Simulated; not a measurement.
# Se4TiHf, a composed functional: a self-consistent calculation at fixed positions

Program: an electronic-structure code (development build), plane waves with its own PAW datasets. The cell is a known structure type with other elements put in, then strained and with its atoms displaced. It was generated, and needn't be a real material.

## Input

Lengths are in Å, energies in eV and positions fractional. Keys for the starting density, mixing and convergence are left out.

```yaml
crystal:
  lattice:
    - [5.980952, -0.015969, -0.046095]
    - [-0.009605, 3.727501, 0.027107]
    - [-0.046851, 0.045806, 5.988063]
  atoms:
    - { symbol: Se, position: [0.245583, 0.019069, 0.326603] }
    - { symbol: Se, position: [0.762491, 0.000407, 0.668722] }
    - { symbol: Ti, position: [0.001927, 0.967194, 0.995608] }
    - { symbol: Se, position: [0.254475, 0.500886, 0.829681] }
    - { symbol: Se, position: [0.749538, 0.48929, 0.184834] }
    - { symbol: Hf, position: [0.004982, 0.500779, 0.492845] }
kpoints:
  mp_grid: { grid: [3, 5, 3], shift: [0.5, 0.0, 0.0] }
magnetization:
  spin_polarized: false
scf:
  occupations: { method: cold, width: 0.2581 }
  lower_state_search: "off"
hamiltonian:
  pseudopotentials: { kind: paw }
  xc: { exchange: { b88: 0.42, slater: 0.58 }, correlation: vwn5 }
basis:
  ecutwfc: 420
```

## Result

- Free energy: -39881.8617 eV per cell, -6646.9770 eV per atom (its zero depends on the PAW datasets)
- Energy extrapolated to zero smearing: -39881.8649 eV per cell
- Valence electrons: 102
- k-points at the start of the run: 23
- Spin: not polarised

Electrons near each atom are the smooth valence density's integral over a sphere (radii in Å: Se 1.40, Ti 1.40, Hf 1.40). The spheres may overlap, only waves up to 11 Å⁻¹ are summed, and the values aren't ionic charges.

| Atom | Electrons |
|---|---|
| Se 1 | 15.26 |
| Se 2 | 15.25 |
| Ti 3 | 11.02 |
| Se 4 | 15.16 |
| Se 5 | 15.21 |
| Hf 6 | 24.38 |

Long-wave Fourier components of the smooth valence density, as its integral over the cell times exp(-iG·r), in electrons:

| h k l | d, Å | Re | Im |
|---|---|---|---|
| 0 0 1 | 5.987 | -13.8 | -1.53 |
| 1 0 0 | 5.980 | 34.3 | -0.88 |
| 1 0 -1 | 4.264 | -13.1 | -0.44 |
| 1 0 1 | 4.199 | -12.1 | -1.24 |
| 0 1 0 | 3.727 | -11.5 | -0.42 |
| 0 1 1 | 3.185 | 2.78 | 3.23 |
| 1 -1 0 | 3.170 | -8.57 | -1.07 |
| 1 1 0 | 3.156 | -9.50 | 2.12 |
| 0 1 -1 | 3.143 | 6.65 | 0.48 |
| 0 0 2 | 2.994 | -0.79 | 2.85 |
| 2 0 0 | 2.990 | -18.8 | 0.39 |
| 1 -1 -1 | 2.826 | 59.2 | -2.47 |
| 1 1 1 | 2.797 | -13.3 | 3.50 |
| 1 1 -1 | 2.787 | 60.6 | -0.84 |

This state isn't known to be the ground state.
